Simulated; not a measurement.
# Sc2B2O7, r2SCAN: a self-consistent calculation at fixed positions

Program: an electronic-structure code (development build), plane waves with its own PAW datasets. The cell is a known structure type with other elements put in, at an estimated volume, with no exact symmetry. It was generated, and needn't be a real material.

## Input

Lengths are in Å, energies in eV and positions fractional. Keys for the starting density, mixing and convergence are left out.

```yaml
crystal:
  lattice:
    - [3.17765062, 4.09857329, 0.17640605]
    - [3.18435405, -4.10369742, -0.12103492]
    - [1.0052788, -0.16086522, -4.40300914]
  atoms:
    - { symbol: Sc, position: [0.313693, 0.707676, 0.459642] }
    - { symbol: Sc, position: [0.690249, 0.300324, 0.511535] }
    - { symbol: B, position: [0.208391, 0.216307, 0.092223] }
    - { symbol: B, position: [0.789166, 0.777316, 0.933094] }
    - { symbol: O, position: [0.982681, 0.042024, 0.944122] }
    - { symbol: O, position: [0.413146, 0.407505, 0.757788] }
    - { symbol: O, position: [0.607124, 0.586938, 0.200548] }
    - { symbol: O, position: [0.387019, 0.118413, 0.277836] }
    - { symbol: O, position: [0.900144, 0.617238, 0.719897] }
    - { symbol: O, position: [0.595661, 0.890824, 0.727302] }
    - { symbol: O, position: [0.088661, 0.372795, 0.277916] }
kpoints:
  mp_grid: { grid: [4, 4, 4], shift: [0.5, 0.0, 0.0] }
magnetization:
  spin_polarized: false
scf:
  occupations: { method: fermi_dirac }
  lower_state_search: "off"
hamiltonian:
  pseudopotentials: { kind: paw }
  xc: r2scan
basis:
  ecutwfc: 500
```

## Result

- Free energy: -8583.5666 eV per cell, -780.3242 eV per atom (its zero depends on the PAW datasets)
- Energy extrapolated to zero smearing: -8583.4270 eV per cell
- Valence electrons: 70
- k-points at the start of the run: 32
- Spin: not polarised

Electrons near each atom are the smooth valence density's integral over a sphere (radii in Å: Sc 1.40, B 1.15, O 0.95). The spheres may overlap, only waves up to 11 Å⁻¹ are summed, and the values aren't ionic charges.

| Atom | Electrons |
|---|---|
| Sc 1 | 9.86 |
| Sc 2 | 10.12 |
| B 3 | 4.29 |
| B 4 | 4.31 |
| O 5 | 5.80 |
| O 6 | 5.67 |
| O 7 | 5.83 |
| O 8 | 5.90 |
| O 9 | 5.71 |
| O 10 | 5.76 |
| O 11 | 5.80 |

Long-wave Fourier components of the smooth valence density, as its integral over the cell times exp(-iG·r), in electrons:

| h k l | d, Å | Re | Im |
|---|---|---|---|
| 1 0 0 | 4.984 | -8.56 | 1.14 |
| 0 1 0 | 4.916 | -7.67 | -1.98 |
| 0 0 1 | 4.403 | -9.42 | 0.39 |
| 1 -1 0 | 4.093 | 2.27 | 0.68 |
| 0 1 1 | 3.694 | 0.88 | 1.67 |
| 1 0 1 | 3.531 | -0.59 | 2.35 |
| 1 -1 -1 | 3.112 | 17.7 | 0.16 |
| 1 0 -1 | 3.108 | 16.7 | 0.16 |
| 1 1 0 | 3.107 | 0.47 | -2.33 |
| 0 1 -1 | 2.979 | 12.7 | -1.85 |
| 1 -1 1 | 2.895 | 17.3 | 3.35 |
| 1 1 1 | 2.842 | -15.0 | -0.20 |
| 2 -1 0 | 2.512 | 6.71 | 2.47 |
| 2 0 0 | 2.492 | 2.57 | 1.09 |

This state isn't known to be the ground state.
